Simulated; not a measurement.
# KCd4P3, PBE: a self-consistent calculation at fixed positions

Program: an electronic-structure code (development build), plane waves with its own PAW datasets. The cell matches entry 4326069 of the Crystallography Open Database, at 1.002 times its volume per atom.

## Input

Lengths are in Å, energies in eV and positions fractional. Keys for the starting density, mixing and convergence are left out.

```yaml
crystal:
  lattice:
    - [4.356567, 0.0, 0.0]
    - [-2.178284, 3.772903, 0.0]
    - [-2.178284, 1.257634, 11.80225]
  atoms:
    - { symbol: K, position: [0.5, 0.5, 0.5] }
    - { symbol: Cd, position: [0.09027, 0.90973, 0.27081] }
    - { symbol: Cd, position: [0.90973, 0.09027, 0.72919] }
    - { symbol: Cd, position: [0.30177, 0.69823, 0.90531] }
    - { symbol: Cd, position: [0.69823, 0.30177, 0.09469] }
    - { symbol: P, position: [0.22904, 0.77096, 0.68712] }
    - { symbol: P, position: [0.77096, 0.22904, 0.31288] }
    - { symbol: P, position: [0.0, 0.0, 0.0] }
kpoints:
  mp_grid: { grid: [5, 5, 2], shift: [0.0, 0.0, 0.5] }
magnetization:
  spin_polarized: false
scf:
  occupations: { method: fermi_dirac, width: 0.0682 }
  lower_state_search: "off"
hamiltonian:
  pseudopotentials: { kind: paw }
  xc: pbe
basis:
  ecutwfc: 420
```

## Result

- Free energy: -36824.2716 eV per cell, -4603.0340 eV per atom (its zero depends on the PAW datasets)
- Energy extrapolated to zero smearing: -36824.2679 eV per cell
- Valence electrons: 104
- k-points at the start of the run: 15
- Spin: not polarised

Electrons near each atom are the smooth valence density's integral over a sphere (radii in Å: K 1.40, Cd 1.40, P 1.39). The spheres may overlap, only waves up to 11 Å⁻¹ are summed, and the values aren't ionic charges.

| Atom | Electrons |
|---|---|
| K 1 | 7.85 |
| Cd 2 | 18.80 |
| Cd 3 | 18.80 |
| Cd 4 | 18.73 |
| Cd 5 | 18.73 |
| P 6 | 4.53 |
| P 7 | 4.53 |
| P 8 | 4.43 |

Long-wave Fourier components of the smooth valence density, as its integral over the cell times exp(-iG·r), in electrons:

| h k l | d, Å | Re | Im |
|---|---|---|---|
| 0 0 1 | 11.802 | 19.6 | 0.00 |
| 0 0 2 | 5.901 | -15.4 | 0.00 |
| 0 0 3 | 3.934 | 7.36 | 0.00 |
| 0 1 0 | 3.752 | 13.4 | 0.00 |
| 1 0 0 | 3.752 | 13.4 | 0.00 |
| 1 -1 -1 | 3.752 | 13.4 | 0.00 |
| 0 1 1 | 3.690 | -7.83 | 0.00 |
| 1 -1 0 | 3.690 | -7.83 | 0.00 |
| 1 0 -1 | 3.690 | -7.83 | 0.00 |
| 0 1 -1 | 3.471 | 1.20 | 0.00 |
| 1 -1 -2 | 3.471 | 1.20 | 0.00 |
| 1 0 1 | 3.471 | 1.20 | 0.00 |
| 1 -1 1 | 3.330 | -56.5 | 0.00 |
| 0 1 2 | 3.330 | -56.5 | 0.00 |

This state isn't known to be the ground state.
